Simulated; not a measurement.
# Cr2F8Sr2, PBE +U: a self-consistent calculation at fixed positions

Program: an electronic-structure code (development build), plane waves with its own PAW datasets. The cell is strained, with displaced atoms. It was generated, and needn't be a real material.

## Input

Lengths are in Å, energies in eV and positions fractional. Keys for the starting density, mixing and convergence are left out.

```yaml
crystal:
  lattice:
    - [0.022041, 5.765433, -0.240134]
    - [5.772216, 0.022041, -0.007804]
    - [2.90464, 3.124855, -5.676478]
  atoms:
    - { symbol: Cr, position: [0.035568, 0.999528, 0.97761], spin: 3.0 }
    - { symbol: Cr, position: [0.495071, 0.498966, 0.024929], spin: -3.0 }
    - { symbol: F, position: [0.468971, 0.454262, 0.731717] }
    - { symbol: F, position: [0.537781, 0.203236, 0.254699] }
    - { symbol: F, position: [0.820884, 0.82063, 0.719731] }
    - { symbol: F, position: [0.203315, 0.55721, 0.229886] }
    - { symbol: F, position: [0.961548, 0.30359, 0.749613] }
    - { symbol: F, position: [0.052886, 0.036252, 0.255292] }
    - { symbol: F, position: [0.301593, 0.921604, 0.753008] }
    - { symbol: F, position: [0.676368, 0.709709, 0.261785] }
    - { symbol: Sr, position: [0.743196, 0.258369, 0.510191] }
    - { symbol: Sr, position: [0.222706, 0.733732, 0.534644] }
kpoints:
  mp_grid: { grid: [4, 4, 3], shift: [0.0, 0.5, 0.5] }
magnetization:
  spin_polarized: true
scf:
  occupations: { method: fermi_dirac, width: 0.0475 }
hamiltonian:
  pseudopotentials: { kind: paw }
  xc: pbe
  hubbard:
    projectors: all-electron-ortho-atomic
    sites: [{ species: Cr, l: d, u_eff: 6.26 }]
basis:
  ecutwfc: 420
```

## Result

- Free energy: -20319.8861 eV per cell, -1693.3238 eV per atom (its zero depends on the PAW datasets)
- Energy extrapolated to zero smearing: -20319.8861 eV per cell
- Valence electrons: 104
- k-points at the start of the run: 24
- Spin: collinear
- Total spin moment of the cell: about 0.0 μB

Electrons near each atom are the smooth valence density's integral over a sphere (radii in Å: Cr 1.40, F 0.96, Sr 1.40). The spheres may overlap, only waves up to 11 Å⁻¹ are summed, and the values aren't ionic charges. The spin moments are the program's own, from other spheres that don't overlap.

| Atom | Electrons | Spin moment, μB |
|---|---|---|
| Cr 1 | 13.27 | 2.92 |
| Cr 2 | 13.52 | -2.83 |
| F 3 | 6.72 | -0.01 |
| F 4 | 6.74 | -0.01 |
| F 5 | 6.75 | -0.01 |
| F 6 | 6.80 | -0.01 |
| F 7 | 6.73 | 0.01 |
| F 8 | 6.71 | 0.01 |
| F 9 | 6.79 | 0.01 |
| F 10 | 6.72 | 0.01 |
| Sr 11 | 8.04 | 0.00 |
| Sr 12 | 8.12 | 0.00 |

Long-wave Fourier components of the smooth valence density, as its integral over the cell times exp(-iG·r), in electrons:

| h k l | d, Å | Re | Im |
|---|---|---|---|
| 0 0 1 | 5.538 | 6.82 | 1.74 |
| 1 0 1 | 5.286 | -0.06 | 0.10 |
| 0 1 1 | 5.123 | -0.60 | 2.09 |
| 0 1 0 | 5.114 | -0.45 | 1.82 |
| 1 0 0 | 4.938 | 0.03 | -3.82 |
| 1 1 1 | 4.089 | 19.1 | -0.90 |
| 1 -1 0 | 4.059 | 19.1 | -2.58 |
| 1 1 2 | 3.389 | 31.7 | -3.75 |
| 1 -1 1 | 3.367 | 27.3 | -3.11 |
| 1 0 2 | 3.231 | -0.22 | 4.08 |
| 1 1 0 | 3.198 | 31.4 | -0.03 |
| 1 -1 -1 | 3.188 | 25.8 | 2.05 |
| 0 1 2 | 3.113 | 1.60 | 6.42 |
| 0 1 -1 | 3.107 | 0.99 | -2.98 |

This state isn't known to be the ground state.
